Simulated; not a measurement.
# SrCd2Sb2Hg, a composed functional: a self-consistent calculation at fixed positions

Program: an electronic-structure code (development build), plane waves with its own PAW datasets. The cell is a crystal's, with a point defect. It was generated, and needn't be a real material.

## Input

Lengths are in Å, energies in eV and positions fractional. Keys for the starting density, mixing and convergence are left out.

```yaml
crystal:
  lattice:
    - [2.558869, 4.353638, -0.016713]
    - [-2.508388, 4.324492, -0.041448]
    - [0.041087, -0.055777, 8.268373]
  atoms:
    - { symbol: Sr, position: [0.02184, 0.013109, 0.01991] }
    - { symbol: Cd, position: [0.366122, 0.333109, 0.621944] }
    - { symbol: Cd, position: [0.631523, 0.657755, 0.37685] }
    - { symbol: Sb, position: [0.348174, 0.344018, 0.232914] }
    - { symbol: Sb, position: [0.588418, 0.727054, 0.741424] }
    - { symbol: Hg, position: [0.838936, 0.171054, 0.445005] }
kpoints:
  mp_grid: { grid: [3, 3, 1], shift: [0, 0, 0] }
magnetization:
  spin_polarized: false
scf:
  occupations: { method: fermi_dirac, width: 0.011 }
hamiltonian:
  pseudopotentials: { kind: paw }
  xc:
    exchange: pbe
    correlation: pbe
    exx: { coeff: 0.354, omega: 0.205 }
basis:
  ecutwfc: 420
```

## Result

The hybrid ran on the mesh above. Its free energy and density were then corrected to a 4×4×2 mesh, by adding the change that a PBE run showed between the two meshes.

- Free energy: -46865.4631 eV per cell, -7810.9105 eV per atom (its zero depends on the PAW datasets)
- Valence electrons: 100
- k-points at the start of the run: 5
- Spin: not polarised

Electrons near each atom are the smooth valence density's integral over a sphere (radii in Å: Sr 1.40, Cd 1.40, Sb 1.40, Hg 1.40). The spheres may overlap, only waves up to 11 Å⁻¹ are summed, and the values aren't ionic charges.

| Atom | Electrons |
|---|---|
| Sr 1 | 7.94 |
| Cd 2 | 18.72 |
| Cd 3 | 19.03 |
| Sb 4 | 13.16 |
| Sb 5 | 13.10 |
| Hg 6 | 18.98 |

Long-wave Fourier components of the smooth valence density, as its integral over the cell times exp(-iG·r), in electrons:

| h k l | d, Å | Re | Im |
|---|---|---|---|
| 0 0 1 | 8.268 | -35.2 | -7.43 |
| 1 0 0 | 4.398 | -23.4 | 9.00 |
| 0 1 0 | 4.353 | -11.1 | -13.0 |
| 1 1 0 | 4.338 | 4.30 | -2.54 |
| 0 0 2 | 4.134 | -3.10 | 4.65 |
| 1 0 1 | 3.886 | 18.9 | -19.9 |
| 1 0 -1 | 3.880 | 7.21 | -7.60 |
| 0 1 -1 | 3.877 | 15.7 | 8.90 |
| 1 1 -1 | 3.863 | -0.94 | 8.35 |
| 0 1 1 | 3.828 | 4.57 | 12.5 |
| 1 1 1 | 3.821 | -3.79 | -5.54 |
| 0 1 -2 | 3.021 | 31.5 | -13.8 |
| 1 0 2 | 3.015 | -6.39 | 14.8 |
| 1 1 -2 | 3.013 | -6.64 | -10.3 |

This state isn't known to be the ground state.
